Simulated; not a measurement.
# Pd2Eu2Tl4, PBE: a self-consistent calculation at fixed positions

Program: an electronic-structure code (development build), plane waves with its own PAW datasets. The cell is strained, with displaced atoms. It was generated, and needn't be a real material.

## Input

Lengths are in Å, energies in eV and positions fractional. Keys for the starting density, mixing and convergence are left out.

```yaml
crystal:
  lattice:
    - [4.647436, -0.083, 0.11849]
    - [2.42384, -5.247506, 0.015691]
    - [-0.215357, -0.065624, -8.427023]
  atoms:
    - { symbol: Pd, position: [0.318741, 0.440647, 0.755948] }
    - { symbol: Pd, position: [0.714257, 0.566554, 0.270289] }
    - { symbol: Eu, position: [0.483813, 0.840832, 0.749236] }
    - { symbol: Eu, position: [0.406495, 0.161651, 0.283643] }
    - { symbol: Tl, position: [0.119411, 0.718658, 0.412332] }
    - { symbol: Tl, position: [0.895806, 0.285164, 0.967546] }
    - { symbol: Tl, position: [0.874109, 0.305116, 0.554782] }
    - { symbol: Tl, position: [0.164166, 0.732231, 0.075318] }
kpoints:
  mp_grid: { grid: [4, 4, 2], shift: [0.5, 0.5, 0.5] }
magnetization:
  spin_polarized: false
scf:
  occupations: { method: fermi_dirac }
  lower_state_search: "off"
hamiltonian:
  pseudopotentials: { kind: paw }
  xc: pbe
basis:
  ecutwfc: 420
```

## Result

- Free energy: -77244.2944 eV per cell, -9655.5368 eV per atom (its zero depends on the PAW datasets)
- Energy extrapolated to zero smearing: -77243.3868 eV per cell
- Valence electrons: 122
- k-points at the start of the run: 16
- Spin: not polarised

Electrons near each atom are the smooth valence density's integral over a sphere (radii in Å: Pd 1.40, Eu 1.40, Tl 1.40). The spheres may overlap, only waves up to 11 Å⁻¹ are summed, and the values aren't ionic charges.

| Atom | Electrons |
|---|---|
| Pd 1 | 17.21 |
| Pd 2 | 17.39 |
| Eu 3 | 14.74 |
| Eu 4 | 14.75 |
| Tl 5 | 11.45 |
| Tl 6 | 11.32 |
| Tl 7 | 11.39 |
| Tl 8 | 11.37 |

Long-wave Fourier components of the smooth valence density, as its integral over the cell times exp(-iG·r), in electrons:

| h k l | d, Å | Re | Im |
|---|---|---|---|
| 0 0 1 | 8.418 | -3.96 | -4.73 |
| 0 1 0 | 5.203 | -23.1 | 1.10 |
| 0 1 1 | 4.461 | 5.68 | 0.94 |
| 0 1 -1 | 4.391 | -2.85 | 1.17 |
| 1 1 0 | 4.299 | 1.54 | -8.98 |
| 0 0 2 | 4.209 | -26.4 | 8.16 |
| 1 0 0 | 4.180 | -6.26 | -9.09 |
| 1 1 -1 | 3.893 | 6.47 | -5.77 |
| 1 0 -1 | 3.826 | -9.21 | 3.70 |
| 1 1 1 | 3.767 | 3.19 | 4.34 |
| 1 0 1 | 3.667 | 12.6 | -9.45 |
| 0 1 2 | 3.301 | 8.11 | -6.81 |
| 0 1 -2 | 3.244 | 6.75 | -4.27 |
| 1 1 -2 | 3.070 | 27.3 | 5.06 |

This state isn't known to be the ground state.
